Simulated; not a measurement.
# Be2Se2, r2SCAN: a self-consistent calculation at fixed positions

Program: an electronic-structure code (development build), plane waves with its own PAW datasets. The cell is strained, with displaced atoms. It was generated, and needn't be a real material.

## Input

Lengths are in Å, energies in eV and positions fractional. Keys for the starting density, mixing and convergence are left out.

```yaml
crystal:
  lattice:
    - [-2.56718, 5.078036, 2.561927]
    - [2.551513, -0.008455, 2.563169]
    - [2.572624, 2.556523, -0.029566]
  atoms:
    - { symbol: Be, position: [0.997689, 0.016764, 0.013946] }
    - { symbol: Be, position: [0.513259, 0.47729, 0.001915] }
    - { symbol: Se, position: [0.120141, 0.346386, 0.24977] }
    - { symbol: Se, position: [0.635384, 0.889928, 0.229975] }
kpoints:
  mp_grid: { grid: [3, 6, 6], shift: [0.0, 0.0, 0.0] }
magnetization:
  spin_polarized: false
scf:
  occupations: { method: fermi_dirac, width: 0.1431 }
  lower_state_search: "off"
hamiltonian:
  pseudopotentials: { kind: paw }
  xc: r2scan
basis:
  ecutwfc: 500
```

## Result

- Free energy: -11146.3626 eV per cell, -2786.5906 eV per atom (its zero depends on the PAW datasets)
- Energy extrapolated to zero smearing: -11146.3626 eV per cell
- Valence electrons: 36
- k-points at the start of the run: 56
- Spin: not polarised

Electrons near each atom are the smooth valence density's integral over a sphere (radii in Å: Be 1.31, Se 1.40). The spheres may overlap, only waves up to 11 Å⁻¹ are summed, and the values aren't ionic charges.

| Atom | Electrons |
|---|---|
| Be 1 | 2.32 |
| Be 2 | 2.10 |
| Se 3 | 15.32 |
| Se 4 | 15.36 |

Long-wave Fourier components of the smooth valence density, as the integral over the cell of the density times exp(-iG·r), in electrons:

| h k l | d, Å | Re | Im |
|---|---|---|---|
| 1 0 0 | 5.911 | 1.02 | 1.07 |
| 0 1 0 | 3.103 | 2.30 | -2.21 |
| 1 0 1 | 3.097 | -0.21 | 0.23 |
| 0 1 1 | 3.086 | -1.06 | -1.49 |
| 0 0 1 | 2.989 | 2.46 | -21.8 |
| 1 -1 0 | 2.957 | 2.31 | 21.5 |
| 2 0 0 | 2.955 | 0.27 | -21.6 |
| 1 1 1 | 2.944 | -0.92 | 21.3 |
| 1 1 0 | 2.577 | -18.6 | -0.50 |
| 1 -1 -1 | 2.566 | -18.8 | 2.44 |
| 2 0 1 | 2.550 | -18.8 | -0.66 |
| 1 0 -1 | 2.378 | -1.30 | 1.60 |
| 2 -1 0 | 2.343 | 0.52 | -0.44 |
| 2 1 1 | 2.337 | -2.35 | 1.98 |

This state isn't known to be the ground state.
